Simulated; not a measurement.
# PbTiO3, r2SCANh: a self-consistent calculation at fixed positions

Program: an electronic-structure code (development build), plane waves with its own PAW datasets. The cell is strained, with displaced atoms. It was generated, and needn't be a real material.

## Input

Lengths are in Å, energies in eV and positions fractional. Keys for the starting density, mixing and convergence are left out.

```yaml
crystal:
  lattice:
    - [3.930345, -0.033962, -0.017704]
    - [-0.033962, 3.91899, -0.069274]
    - [-0.017704, -0.069274, 3.832222]
  atoms:
    - { symbol: Pb, position: [0.964751, 0.984678, 0.007933] }
    - { symbol: Ti, position: [0.517531, 0.521132, 0.483744], spin: 1.0 }
    - { symbol: O, position: [0.020179, 0.494968, 0.497874] }
    - { symbol: O, position: [0.514403, 0.974321, 0.48599] }
    - { symbol: O, position: [0.504942, 0.516398, 0.013313] }
kpoints:
  mp_grid: { grid: [3, 3, 3], shift: [0, 0, 0] }
magnetization:
  spin_polarized: true
scf:
  occupations: { method: fermi_dirac, width: 0.0271 }
hamiltonian:
  pseudopotentials: { kind: paw }
  xc: r2scanh
basis:
  ecutwfc: 500
```

## Result

The hybrid ran on the mesh above. Its free energy and density were then corrected to a 5×5×5 mesh, by adding the change that an r2SCAN run showed between the two meshes.

- Free energy: -16133.2308 eV per cell, -3226.6462 eV per atom (its zero depends on the PAW datasets)
- Valence electrons: 44
- k-points at the start of the run: 14
- Spin: collinear, with every site's spin moment under 0.01 μB

Electrons near each atom are the smooth valence density's integral over a sphere (radii in Å: Pb 1.40, Ti 1.40, O 0.95). The spheres may overlap, only waves up to 11 Å⁻¹ are summed, and the values aren't ionic charges.

| Atom | Electrons |
|---|---|
| Pb 1 | 11.81 |
| Ti 2 | 12.36 |
| O 3 | 5.76 |
| O 4 | 5.81 |
| O 5 | 5.82 |

Long-wave Fourier components of the smooth valence density, as the integral over the cell of the density times exp(-iG·r), in electrons:

| h k l | d, Å | Re | Im |
|---|---|---|---|
| 1 0 0 | 3.930 | -4.51 | 2.92 |
| 0 1 0 | 3.917 | -4.37 | 3.23 |
| 0 0 1 | 3.830 | -4.31 | -2.26 |
| 1 -1 0 | 2.799 | 9.48 | 3.12 |
| 0 1 -1 | 2.789 | 9.04 | -0.79 |
| 1 0 -1 | 2.756 | 8.75 | -0.01 |
| 1 1 0 | 2.750 | 8.62 | -0.01 |
| 1 0 1 | 2.730 | 9.04 | 2.06 |
| 0 1 1 | 2.691 | 9.13 | 0.03 |
| 1 -1 1 | 2.280 | 10.6 | -1.49 |
| 1 1 -1 | 2.268 | 10.5 | 3.16 |
| 1 -1 -1 | 2.240 | 10.0 | 0.08 |
| 1 1 1 | 2.201 | 9.85 | 1.60 |
| 2 0 0 | 1.965 | 17.2 | -0.72 |

This state isn't known to be the ground state. A hybrid can settle in a wrong state on a partly filled d or f shell, so these values are doubtful.
